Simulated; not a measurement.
# Li4Ge2Zr, PBE: a self-consistent calculation at fixed positions

Program: an electronic-structure code (development build), plane waves with its own PAW datasets. The cell is strained, with displaced atoms. It was generated, and needn't be a real material.

## Input

Lengths are in Å, energies in eV and positions fractional. Keys for the starting density, mixing and convergence are left out.

```yaml
crystal:
  lattice:
    - [4.677414, 0.097803, -0.143422]
    - [-2.254007, 4.267255, -0.00499]
    - [-2.494589, 1.276122, 6.061389]
  atoms:
    - { symbol: Li, position: [0.759261, 0.243962, 0.331763] }
    - { symbol: Li, position: [0.214429, 0.846345, 0.584544] }
    - { symbol: Li, position: [0.907723, 0.040066, 0.77378] }
    - { symbol: Li, position: [0.064397, 0.939018, 0.21052] }
    - { symbol: Ge, position: [0.605902, 0.361051, 0.950716] }
    - { symbol: Ge, position: [0.386511, 0.644906, 0.097951] }
    - { symbol: Zr, position: [0.481262, 0.444026, 0.525817] }
kpoints:
  mp_grid: { grid: [5, 4, 3], shift: [0.0, 0.0, 0.0] }
magnetization:
  spin_polarized: false
scf:
  occupations: { method: fermi_dirac }
  lower_state_search: "off"
hamiltonian:
  pseudopotentials: { kind: paw }
  xc: pbe
basis:
  ecutwfc: 420
```

## Result

- Free energy: -13591.2178 eV per cell, -1941.6025 eV per atom (its zero depends on the PAW datasets)
- Energy extrapolated to zero smearing: -13591.1377 eV per cell
- Valence electrons: 52
- k-points at the start of the run: 31
- Spin: not polarised

Electrons near each atom are the smooth valence density's integral over a sphere (radii in Å: Li 1.40, Ge 1.40, Zr 1.40). The spheres may overlap, only waves up to 11 Å⁻¹ are summed, and the values aren't ionic charges.

| Atom | Electrons |
|---|---|
| Li 1 | 3.02 |
| Li 2 | 2.85 |
| Li 3 | 2.68 |
| Li 4 | 2.74 |
| Ge 5 | 12.96 |
| Ge 6 | 12.85 |
| Zr 7 | 10.10 |

Long-wave Fourier components of the smooth valence density, as its integral over the cell times exp(-iG·r), in electrons:

| h k l | d, Å | Re | Im |
|---|---|---|---|
| 0 0 1 | 6.004 | 9.97 | -2.74 |
| 0 1 0 | 4.226 | -16.3 | -2.71 |
| 1 0 0 | 4.004 | -20.5 | -0.89 |
| 1 -1 -1 | 3.973 | -12.6 | -1.47 |
| 1 0 -1 | 3.893 | -2.25 | 1.25 |
| 0 1 1 | 3.837 | 0.91 | 2.51 |
| 1 -1 0 | 3.638 | 6.10 | -2.94 |
| 0 1 -1 | 3.170 | -11.6 | -0.25 |
| 1 -1 -2 | 3.062 | -8.58 | -5.01 |
| 0 0 2 | 3.002 | 13.0 | -5.63 |
| 1 0 1 | 2.959 | -11.7 | 2.74 |
| 1 0 -2 | 2.828 | -3.22 | -3.51 |
| 0 1 2 | 2.718 | -0.38 | -1.19 |
| 1 -1 1 | 2.642 | 3.73 | 2.82 |

This state isn't known to be the ground state.
